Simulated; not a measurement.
# IAg2S2, a composed functional: a self-consistent calculation at fixed positions

Program: an electronic-structure code (development build), plane waves with its own PAW datasets. The cell is a crystal's, with a point defect. It was generated, and needn't be a real material.

## Input

Lengths are in Å, energies in eV and positions fractional. Keys for the starting density, mixing and convergence are left out.

```yaml
crystal:
  lattice:
    - [4.67854, 0.015515, -0.027612]
    - [0.015383, 4.6549, 0.026568]
    - [-0.042445, 0.04119, 7.223982]
  atoms:
    - { symbol: I, position: [0.786941, 0.259663, 0.888391] }
    - { symbol: Ag, position: [0.279432, 0.251424, 0.438837] }
    - { symbol: Ag, position: [0.707264, 0.736392, 0.553794] }
    - { symbol: S, position: [0.221477, 0.276389, 0.878572] }
    - { symbol: S, position: [0.73672, 0.769393, 0.133017] }
kpoints:
  mp_grid: { grid: [4, 4, 3], shift: [0.5, 0.5, 0.5] }
magnetization:
  spin_polarized: false
scf:
  occupations: { method: cold, width: 0.0597 }
  lower_state_search: "off"
hamiltonian:
  pseudopotentials: { kind: paw }
  xc:
    exchange: { pbe: { weight: 1.0, kappa: 0.81, mu: 0.1641 } }
    correlation: pbe
basis:
  ecutwfc: 420
```

## Result

- Free energy: -24330.4701 eV per cell, -4866.0940 eV per atom (its zero depends on the PAW datasets)
- Energy extrapolated to zero smearing: -24330.4703 eV per cell
- Valence electrons: 67
- k-points at the start of the run: 24
- Spin: not polarised

Electrons near each atom are the smooth valence density's integral over a sphere (radii in Å: I 1.40, Ag 1.40, S 1.32). The spheres may overlap, only waves up to 11 Å⁻¹ are summed, and the values aren't ionic charges.

| Atom | Electrons |
|---|---|
| I 1 | 15.29 |
| Ag 2 | 17.71 |
| Ag 3 | 17.77 |
| S 4 | 5.64 |
| S 5 | 4.95 |

Long-wave Fourier components of the smooth valence density, as its integral over the cell times exp(-iG·r), in electrons:

| h k l | d, Å | Re | Im |
|---|---|---|---|
| 0 0 1 | 7.223 | -13.9 | 8.69 |
| 1 0 0 | 4.678 | -3.72 | 12.5 |
| 0 1 0 | 4.655 | -2.47 | -13.0 |
| 1 0 -1 | 3.948 | 21.1 | 6.58 |
| 0 1 1 | 3.933 | 3.36 | -11.1 |
| 1 0 1 | 3.906 | -3.80 | 10.9 |
| 0 1 -1 | 3.892 | -2.06 | -7.82 |
| 0 0 2 | 3.612 | 22.9 | 12.2 |
| 1 1 0 | 3.311 | -21.5 | -5.14 |
| 1 -1 0 | 3.289 | 21.4 | 3.55 |
| 1 -1 -1 | 3.012 | -24.5 | 9.25 |
| 1 1 -1 | 3.010 | 22.1 | -7.29 |
| 1 1 1 | 3.009 | 30.8 | 6.61 |
| 1 -1 1 | 2.975 | -30.2 | -4.78 |

This state isn't known to be the ground state.
